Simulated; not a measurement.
# Zn2Ag2, a composed functional: a self-consistent calculation at fixed positions

Program: an electronic-structure code (development build), plane waves with its own PAW datasets. The cell is strained, with displaced atoms. It was generated, and needn't be a real material.

## Input

Lengths are in Å, energies in eV and positions fractional. Keys for the starting density, mixing and convergence are left out.

```yaml
crystal:
  lattice:
    - [3.267353, -0.057466, -3.216457]
    - [-0.025166, 3.048156, 0.0323]
    - [3.195256, 0.007135, 3.14436]
  atoms:
    - { symbol: Zn, position: [0.002146, 0.483723, 0.502652] }
    - { symbol: Zn, position: [0.522381, 0.475966, 0.016445] }
    - { symbol: Ag, position: [0.008215, 0.992323, 0.992759] }
    - { symbol: Ag, position: [0.506447, 0.003791, 0.502278] }
kpoints:
  mp_grid: { grid: [4, 6, 4], shift: [0.0, 0.0, 0.5] }
magnetization:
  spin_polarized: false
scf:
  occupations: { method: gaussian, width: 0.1157 }
  lower_state_search: "off"
hamiltonian:
  pseudopotentials: { kind: paw }
  xc: { exchange: { rpw86: 0.75, slater: 0.25 }, correlation: pbe }
basis:
  ecutwfc: 420
```

## Result

- Free energy: -21786.5127 eV per cell, -5446.6282 eV per atom (its zero depends on the PAW datasets)
- Energy extrapolated to zero smearing: -21786.5094 eV per cell
- Valence electrons: 62
- k-points at the start of the run: 48
- Spin: not polarised

Electrons near each atom are the smooth valence density's integral over a sphere (radii in Å: Zn 1.40, Ag 1.40). The spheres may overlap, only waves up to 11 Å⁻¹ are summed, and the values aren't ionic charges.

| Atom | Electrons |
|---|---|
| Zn 1 | 11.33 |
| Zn 2 | 11.34 |
| Ag 3 | 18.16 |
| Ag 4 | 18.16 |

Long-wave Fourier components of the smooth valence density, as its integral over the cell times exp(-iG·r), in electrons:

| h k l | d, Å | Re | Im |
|---|---|---|---|
| 1 0 0 | 4.583 | 0.09 | 1.10 |
| 0 0 1 | 4.482 | -0.07 | 0.07 |
| 1 0 1 | 3.230 | 9.26 | 1.58 |
| 1 0 -1 | 3.179 | 8.82 | -1.33 |
| 0 1 0 | 3.047 | 8.64 | -1.85 |
| 1 -1 0 | 2.568 | -0.33 | -2.24 |
| 0 1 1 | 2.524 | -0.06 | 1.72 |
| 0 1 -1 | 2.516 | 0.19 | -0.87 |
| 1 1 0 | 2.508 | 0.05 | 0.08 |
| 2 0 0 | 2.292 | 33.4 | -3.96 |
| 0 0 2 | 2.241 | 32.9 | -1.06 |
| 1 -1 1 | 2.234 | 32.4 | -4.40 |
| 1 -1 -1 | 2.223 | 32.6 | -3.38 |
| 1 1 1 | 2.200 | 32.4 | -0.48 |

This state isn't known to be the ground state.
